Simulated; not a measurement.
# NBr6Cs2, BLYP: a self-consistent calculation at fixed positions

Program: an electronic-structure code (development build), plane waves with its own PAW datasets. The cell is a known structure type with other elements put in, at an estimated volume. It was generated, and needn't be a real material.

## Input

Lengths are in Å, energies in eV and positions fractional. Keys for the starting density, mixing and convergence are left out.

```yaml
crystal:
  lattice:
    - [0.0, 5.310477, 5.310477]
    - [5.310477, 0.0, 5.310477]
    - [5.310477, 5.310477, 0.0]
  atoms:
    - { symbol: "N", position: [0.0, 0.0, 0.0] }
    - { symbol: Br, position: [0.76322, 0.23678, 0.23678] }
    - { symbol: Br, position: [0.23678, 0.76322, 0.23678] }
    - { symbol: Br, position: [0.23678, 0.76322, 0.76322] }
    - { symbol: Br, position: [0.76322, 0.23678, 0.76322] }
    - { symbol: Br, position: [0.23678, 0.23678, 0.76322] }
    - { symbol: Br, position: [0.76322, 0.76322, 0.23678] }
    - { symbol: Cs, position: [0.25, 0.25, 0.25] }
    - { symbol: Cs, position: [0.75, 0.75, 0.75] }
kpoints:
  mp_grid: { grid: [3, 3, 3], shift: [0.0, 0.0, 0.0] }
magnetization:
  spin_polarized: false
scf:
  occupations: { method: cold, width: 0.0755 }
  lower_state_search: "off"
hamiltonian:
  pseudopotentials: { kind: paw }
  xc: blyp
basis:
  ecutwfc: 420
```

## Result

- Free energy: -28535.2679 eV per cell, -3170.5853 eV per atom (its zero depends on the PAW datasets)
- Energy extrapolated to zero smearing: -28535.2669 eV per cell
- Valence electrons: 65
- k-points at the start of the run: 4
- Spin: not polarised

Electrons near each atom are the smooth valence density's integral over a sphere (radii in Å: N 1.02, Br 1.40, Cs 1.40). The spheres may overlap, only waves up to 11 Å⁻¹ are summed, and the values aren't ionic charges.

| Atom | Electrons |
|---|---|
| N 1 | 4.13 |
| Br 2 | 5.90 |
| Br 3 | 5.90 |
| Br 4 | 5.90 |
| Br 5 | 5.90 |
| Br 6 | 5.90 |
| Br 7 | 5.90 |
| Cs 8 | 6.69 |
| Cs 9 | 6.69 |

Long-wave Fourier components of the smooth valence density, as its integral over the cell times exp(-iG·r), in electrons:

| h k l | d, Å | Re | Im |
|---|---|---|---|
| 0 0 1 | 6.132 | 7.25 | 0.00 |
| 0 1 0 | 6.132 | 7.25 | 0.00 |
| 1 0 0 | 6.132 | 7.25 | 0.00 |
| 1 1 1 | 6.132 | 7.25 | 0.00 |
| 0 1 1 | 5.311 | 2.79 | 0.00 |
| 1 0 1 | 5.311 | 2.79 | 0.00 |
| 1 1 0 | 5.311 | 2.79 | 0.00 |
| 0 1 -1 | 3.755 | 4.48 | 0.00 |
| 1 0 -1 | 3.755 | 4.48 | 0.00 |
| 1 1 2 | 3.755 | 4.48 | 0.00 |
| 1 2 1 | 3.755 | 4.48 | 0.00 |
| 1 -1 0 | 3.755 | 4.48 | 0.00 |
| 2 1 1 | 3.755 | 4.48 | 0.00 |
| 0 1 2 | 3.202 | 2.79 | 0.00 |

This state isn't known to be the ground state.
